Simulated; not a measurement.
# Co2W4B4, a composed functional: a self-consistent calculation at fixed positions

Program: an electronic-structure code (development build), plane waves with its own PAW datasets. The cell is strained, with displaced atoms. It was generated, and needn't be a real material.

## Input

Lengths are in Å, energies in eV and positions fractional. Keys for the starting density, mixing and convergence are left out.

```yaml
crystal:
  lattice:
    - [0.060691, 0.007288, 6.323224]
    - [3.539524, -2.262631, 1.611977]
    - [3.541663, 2.269592, 1.617212]
  atoms:
    - { symbol: Co, position: [0.012159, 0.02141, 0.97603] }
    - { symbol: Co, position: [0.523996, 0.002532, 0.971768] }
    - { symbol: W, position: [0.365555, 0.692482, 0.728213] }
    - { symbol: W, position: [0.885364, 0.721766, 0.723113] }
    - { symbol: W, position: [0.105066, 0.343877, 0.247308] }
    - { symbol: W, position: [0.61101, 0.292504, 0.257481] }
    - { symbol: B, position: [0.229662, 0.740027, 0.277801] }
    - { symbol: B, position: [0.754055, 0.68042, 0.270999] }
    - { symbol: B, position: [0.274436, 0.364596, 0.629009] }
    - { symbol: B, position: [0.721217, 0.314012, 0.714629] }
kpoints:
  mp_grid: { grid: [3, 5, 5], shift: [0.5, 0.0, 0.0] }
magnetization:
  spin_polarized: false
scf:
  occupations: { method: fermi_dirac }
  lower_state_search: "off"
hamiltonian:
  pseudopotentials: { kind: paw }
  xc: { exchange: r2scan, correlation: pbe }
basis:
  ecutwfc: 500
```

## Result

- Free energy: -52470.2756 eV per cell, -5247.0276 eV per atom (its zero depends on the PAW datasets)
- Energy extrapolated to zero smearing: -52470.1930 eV per cell
- Valence electrons: 102
- k-points at the start of the run: 38
- Spin: not polarised

Electrons near each atom are the smooth valence density's integral over a sphere (radii in Å: Co 1.39, W 1.40, B 1.15). The spheres may overlap, only waves up to 11 Å⁻¹ are summed, and the values aren't ionic charges.

| Atom | Electrons |
|---|---|
| Co 1 | 17.81 |
| Co 2 | 17.97 |
| W 3 | 13.02 |
| W 4 | 12.88 |
| W 5 | 12.93 |
| W 6 | 12.86 |
| B 7 | 3.49 |
| B 8 | 3.39 |
| B 9 | 3.54 |
| B 10 | 3.45 |

Long-wave Fourier components of the smooth valence density, as its integral over the cell times exp(-iG·r), in electrons:

| h k l | d, Å | Re | Im |
|---|---|---|---|
| 1 0 0 | 5.728 | 0.98 | 0.45 |
| 0 0 1 | 3.814 | 22.4 | 3.88 |
| 0 1 0 | 3.811 | 12.5 | -0.52 |
| 1 1 1 | 3.807 | -1.29 | 0.76 |
| 1 0 1 | 3.578 | 0.96 | 0.85 |
| 1 1 0 | 3.569 | 0.83 | 4.66 |
| 0 1 1 | 3.525 | 2.60 | 2.82 |
| 2 1 1 | 2.905 | 28.3 | -2.86 |
| 1 -1 0 | 2.885 | -2.13 | 2.56 |
| 1 0 -1 | 2.883 | 0.08 | 1.81 |
| 2 0 0 | 2.864 | 21.9 | -5.73 |
| 2 0 1 | 2.596 | 0.52 | -5.46 |
| 2 1 0 | 2.590 | 0.82 | -7.98 |
| 1 -1 -1 | 2.557 | 0.20 | 0.49 |

This state isn't known to be the ground state.
